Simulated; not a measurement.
# F6NiCr, a composed functional: a self-consistent calculation at fixed positions

Program: an electronic-structure code (development build), plane waves with its own PAW datasets. The cell is a known structure type with other elements put in, at an estimated volume. It was generated, and needn't be a real material.

## Input

Lengths are in Å, energies in eV and positions fractional. Keys for the starting density, mixing and convergence are left out.

```yaml
crystal:
  lattice:
    - [0.0, 3.92827819, 3.92827819]
    - [3.92827819, 0.0, 3.92827819]
    - [3.92827819, 3.92827819, 0.0]
  atoms:
    - { symbol: F, position: [0.24575, 0.75425, 0.24575] }
    - { symbol: F, position: [0.24575, 0.75425, 0.75425] }
    - { symbol: F, position: [0.75425, 0.24575, 0.75425] }
    - { symbol: F, position: [0.75425, 0.24575, 0.24575] }
    - { symbol: F, position: [0.24575, 0.24575, 0.75425] }
    - { symbol: F, position: [0.75425, 0.75425, 0.24575] }
    - { symbol: Ni, position: [0.0, 0.0, 0.0] }
    - { symbol: Cr, position: [0.5, 0.5, 0.5] }
kpoints:
  mp_grid: { grid: [4, 4, 4], shift: [0.0, 0.0, 0.0] }
magnetization:
  spin_polarized: false
scf:
  occupations: { method: fermi_dirac }
  lower_state_search: "off"
hamiltonian:
  pseudopotentials: { kind: paw }
  xc: { exchange: { rpbe: 0.24, pbe: 0.76 }, correlation: pbe }
basis:
  ecutwfc: 420
```

## Result

- Free energy: -14071.0947 eV per cell, -1758.8868 eV per atom (its zero depends on the PAW datasets)
- Energy extrapolated to zero smearing: -14070.8479 eV per cell
- Valence electrons: 74
- k-points at the start of the run: 8
- Spin: not polarised

Electrons near each atom are the smooth valence density's integral over a sphere (radii in Å: F 0.96, Ni 1.38, Cr 1.40). The spheres may overlap, only waves up to 11 Å⁻¹ are summed, and the values aren't ionic charges.

| Atom | Electrons |
|---|---|
| F 1 | 6.67 |
| F 2 | 6.67 |
| F 3 | 6.67 |
| F 4 | 6.67 |
| F 5 | 6.67 |
| F 6 | 6.67 |
| Ni 7 | 18.02 |
| Cr 8 | 13.39 |

Long-wave Fourier components of the smooth valence density, as the integral over the cell of the density times exp(-iG·r), in electrons:

| h k l | d, Å | Re | Im |
|---|---|---|---|
| 0 1 0 | 4.536 | 5.29 | 0.00 |
| 1 0 0 | 4.536 | 5.29 | 0.00 |
| 0 0 1 | 4.536 | 5.29 | 0.00 |
| 1 1 1 | 4.536 | 5.29 | 0.00 |
| 1 1 0 | 3.928 | 37.3 | 0.00 |
| 0 1 1 | 3.928 | 37.3 | 0.00 |
| 1 0 1 | 3.928 | 37.3 | 0.00 |
| 1 -1 0 | 2.778 | 11.1 | 0.00 |
| 0 1 -1 | 2.778 | 11.1 | 0.00 |
| 1 0 -1 | 2.778 | 11.1 | 0.00 |
| 1 2 1 | 2.778 | 11.1 | 0.00 |
| 2 1 1 | 2.778 | 11.1 | 0.00 |
| 1 1 2 | 2.778 | 11.1 | 0.00 |
| 0 2 1 | 2.369 | 3.85 | 0.00 |

This state isn't known to be the ground state. Spin polarisation was switched off, and a magnetic state may lie much lower.
